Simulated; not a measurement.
# Os2LuSi2, PBE: a self-consistent calculation at fixed positions

Program: an electronic-structure code (development build), plane waves with its own PAW datasets. The cell is strained, with displaced atoms. It was generated, and needn't be a real material.

## Input

Lengths are in Å, energies in eV and positions fractional. Keys for the starting density, mixing and convergence are left out.

```yaml
crystal:
  lattice:
    - [-0.033955, 4.186841, -0.019874]
    - [3.95984, -0.033955, 0.017248]
    - [1.942902, 2.099534, -4.633134]
  atoms:
    - { symbol: Os, position: [0.741079, 0.24166, 0.488612], spin: 2, spin_axis: [0.35682, 0.38558, -0.85089] }
    - { symbol: Os, position: [0.269662, 0.760227, 0.500694], spin: 2, spin_axis: [0.35682, 0.38558, -0.85089] }
    - { symbol: Lu, position: [0.02448, 0.995302, 0.988732] }
    - { symbol: Si, position: [0.382918, 0.377793, 0.233806] }
    - { symbol: Si, position: [0.623872, 0.619667, 0.762176] }
kpoints:
  mp_grid: { grid: [5, 5, 4], shift: [0.5, 0.5, 0.5] }
magnetization:
  noncollinear: true
  spin_orbit: false
scf:
  occupations: { method: fermi_dirac }
hamiltonian:
  pseudopotentials: { kind: paw }
  xc: pbe
basis:
  ecutwfc: 420
```

## Result

- Free energy: -38775.8312 eV per cell, -7755.1662 eV per atom (its zero depends on the PAW datasets)
- Energy extrapolated to zero smearing: -38775.7898 eV per cell
- Valence electrons: 65
- k-points at the start of the run: 50
- Spin: spinor wavefunctions, with every site's spin moment under 0.01 μB

Electrons near each atom are the smooth valence density's integral over a sphere (radii in Å: Os 1.40, Lu 1.40, Si 1.40). The spheres may overlap, only waves up to 11 Å⁻¹ are summed, and the values aren't ionic charges.

| Atom | Electrons |
|---|---|
| Os 1 | 15.28 |
| Os 2 | 15.29 |
| Lu 3 | 22.97 |
| Si 4 | 4.44 |
| Si 5 | 4.39 |

Long-wave Fourier components of the smooth valence density, as its integral over the cell times exp(-iG·r), in electrons:

| h k l | d, Å | Re | Im |
|---|---|---|---|
| 0 0 1 | 4.631 | -3.76 | 0.64 |
| 1 0 1 | 3.829 | 19.4 | -1.59 |
| 1 0 0 | 3.801 | 14.4 | -2.86 |
| 0 1 0 | 3.652 | 17.8 | 0.54 |
| 0 1 1 | 3.630 | 14.2 | 1.80 |
| 1 -1 0 | 2.901 | 0.97 | -2.66 |
| 1 1 1 | 2.853 | 1.57 | -0.79 |
| 1 0 2 | 2.496 | 13.5 | -0.26 |
| 1 0 -1 | 2.474 | 16.2 | -3.43 |
| 1 -1 1 | 2.473 | 29.4 | -1.62 |
| 0 1 -1 | 2.445 | 15.3 | -0.61 |
| 1 -1 -1 | 2.444 | 28.7 | -4.63 |
| 1 1 2 | 2.429 | 28.7 | 0.63 |
| 1 1 0 | 2.429 | 28.7 | -2.39 |

This state isn't known to be the ground state.
